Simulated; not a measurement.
# NiS, PBE +U: a self-consistent calculation at fixed positions

Program: an electronic-structure code (development build), plane waves with its own PAW datasets. The cell is a known structure type with other elements put in, at an estimated volume. It was generated, and needn't be a real material.

## Input

Lengths are in Å, energies in eV and positions fractional. Keys for the starting density, mixing and convergence are left out.

```yaml
crystal:
  lattice:
    - [0.0, 2.62610177, 2.62610177]
    - [2.62610177, 0.0, 2.62610177]
    - [2.62610177, 2.62610177, 0.0]
  symmetry: { detect: false, time_reversal: true }
  atoms:
    - { symbol: Ni, position: [0.0, 0.0, 0.0], spin: 2.0 }
    - { symbol: S, position: [0.25, 0.25, 0.25] }
kpoints:
  mp_grid: { grid: [6, 6, 6], shift: [0.0, 0.0, 0.0] }
magnetization:
  spin_polarized: true
scf:
  occupations: { method: fermi_dirac, width: 0.0143 }
  lower_state_search: "off"
hamiltonian:
  pseudopotentials: { kind: paw }
  xc: pbe
  hubbard:
    projectors: all-electron-ortho-atomic
    sites: [{ l: d, u_eff: 6.74, site: 0 }]
basis:
  ecutwfc: 420
```

## Result

- Free energy: -6739.8647 eV per cell, -3369.9324 eV per atom (its zero depends on the PAW datasets)
- Energy extrapolated to zero smearing: -6739.8647 eV per cell
- Valence electrons: 24
- k-points at the start of the run: 112
- Spin: collinear
- Total spin moment of the cell: about 2.0 μB

Electrons near each atom are the smooth valence density's integral over a sphere (radii in Å: Ni 1.38, S 1.32). The spheres may overlap, only waves up to 11 Å⁻¹ are summed, and the values aren't ionic charges. The spin moments are the program's own, from other spheres that don't overlap.

| Atom | Electrons | Spin moment, μB |
|---|---|---|
| Ni 1 | 17.60 | 1.70 |
| S 2 | 5.58 | 0.11 |

Eigenvalues of the Hubbard occupation matrices (spin up; spin down):

- Ni 1 3d: 0.99 1.00 1.00 1.00 1.00; 0.14 0.14 0.99 0.99 0.99

Long-wave Fourier components of the smooth valence density, as the integral over the cell of the density times exp(-iG·r), in electrons:

| h k l | d, Å | Re | Im |
|---|---|---|---|
| 0 0 1 | 3.032 | 13.5 | -2.73 |
| 0 1 0 | 3.032 | 13.5 | -2.72 |
| 1 0 0 | 3.032 | 13.5 | -2.72 |
| 1 1 1 | 3.032 | 13.4 | 2.76 |
| 0 1 1 | 2.626 | 10.5 | 0.03 |
| 1 0 1 | 2.626 | 10.5 | 0.03 |
| 1 1 0 | 2.626 | 10.5 | 0.04 |
| 1 2 1 | 1.857 | 10.3 | 0.01 |
| 2 1 1 | 1.857 | 10.3 | 0.01 |
| 0 1 -1 | 1.857 | 10.3 | 0.00 |
| 1 0 -1 | 1.857 | 10.3 | 0.00 |
| 1 1 2 | 1.857 | 10.3 | 0.01 |
| 1 -1 0 | 1.857 | 10.3 | 0.00 |
| 0 1 2 | 1.584 | 8.29 | 0.05 |

This state isn't known to be the ground state.
